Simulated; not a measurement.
# V2N, PBE with spin-orbit coupling: a self-consistent calculation at fixed positions

Program: an electronic-structure code (development build), plane waves with its own PAW datasets. The cell is a crystal's, with a point defect. It was generated, and needn't be a real material.

## Input

Lengths are in Å, energies in eV and positions fractional. Keys for the starting density, mixing and convergence are left out.

```yaml
crystal:
  lattice:
    - [-2.0795, -0.040375, 2.070653]
    - [2.199422, 0.028077, 2.190575]
    - [0.068452, 4.129529, -0.012299]
  atoms:
    - { symbol: V, position: [0.052032, 0.002534, 0.049213], spin: 2, spin_axis: [0.01657, 0.99986, -0.00298] }
    - { symbol: V, position: [0.423319, 0.498358, 0.512152], spin: 2, spin_axis: [0.01657, 0.99986, -0.00298] }
    - { symbol: "N", position: [0.039206, 0.033176, 0.480724] }
kpoints:
  mp_grid: { grid: [6, 6, 4], shift: [0.0, 0.0, 0.0] }
magnetization:
  noncollinear: true
  spin_orbit: true
scf:
  occupations: { method: fermi_dirac }
hamiltonian:
  pseudopotentials: { kind: paw_fr }
  xc: pbe
basis:
  ecutwfc: 420
```

## Result

- Free energy: -6210.0811 eV per cell, -2070.0270 eV per atom (its zero depends on the PAW datasets)
- Energy extrapolated to zero smearing: -6210.0240 eV per cell
- Valence electrons: 31
- k-points at the start of the run: 144
- Spin: spinor wavefunctions, with every site's spin moment under 0.01 μB

Electrons near each atom are the smooth valence density's integral over a sphere (radii in Å: V 1.40, N 1.02). The spheres may overlap, only waves up to 11 Å⁻¹ are summed, and the values aren't ionic charges.

| Atom | Electrons |
|---|---|
| V 1 | 12.55 |
| V 2 | 12.71 |
| N 3 | 5.13 |

Long-wave Fourier components of the smooth valence density, as its integral over the cell times exp(-iG·r), in electrons:

| h k l | d, Å | Re | Im |
|---|---|---|---|
| 0 0 1 | 4.128 | -4.38 | -2.84 |
| 0 1 0 | 3.104 | 3.31 | -0.95 |
| 1 0 0 | 2.934 | 3.65 | -7.37 |
| 0 1 1 | 2.503 | 11.0 | -2.53 |
| 0 1 -1 | 2.459 | 11.1 | 3.61 |
| 1 0 -1 | 2.423 | 10.3 | 4.65 |
| 1 0 1 | 2.361 | 8.94 | -0.98 |
| 1 -1 0 | 2.136 | 13.7 | 0.88 |
| 1 1 0 | 2.128 | 13.2 | -0.13 |
| 0 0 2 | 2.064 | 12.6 | -3.78 |
| 1 -1 -1 | 1.923 | -1.14 | -2.48 |
| 1 1 -1 | 1.897 | -0.72 | -1.95 |
| 1 1 1 | 1.886 | -2.37 | -4.77 |
| 1 -1 1 | 1.872 | -2.40 | -5.26 |

This state isn't known to be the ground state.
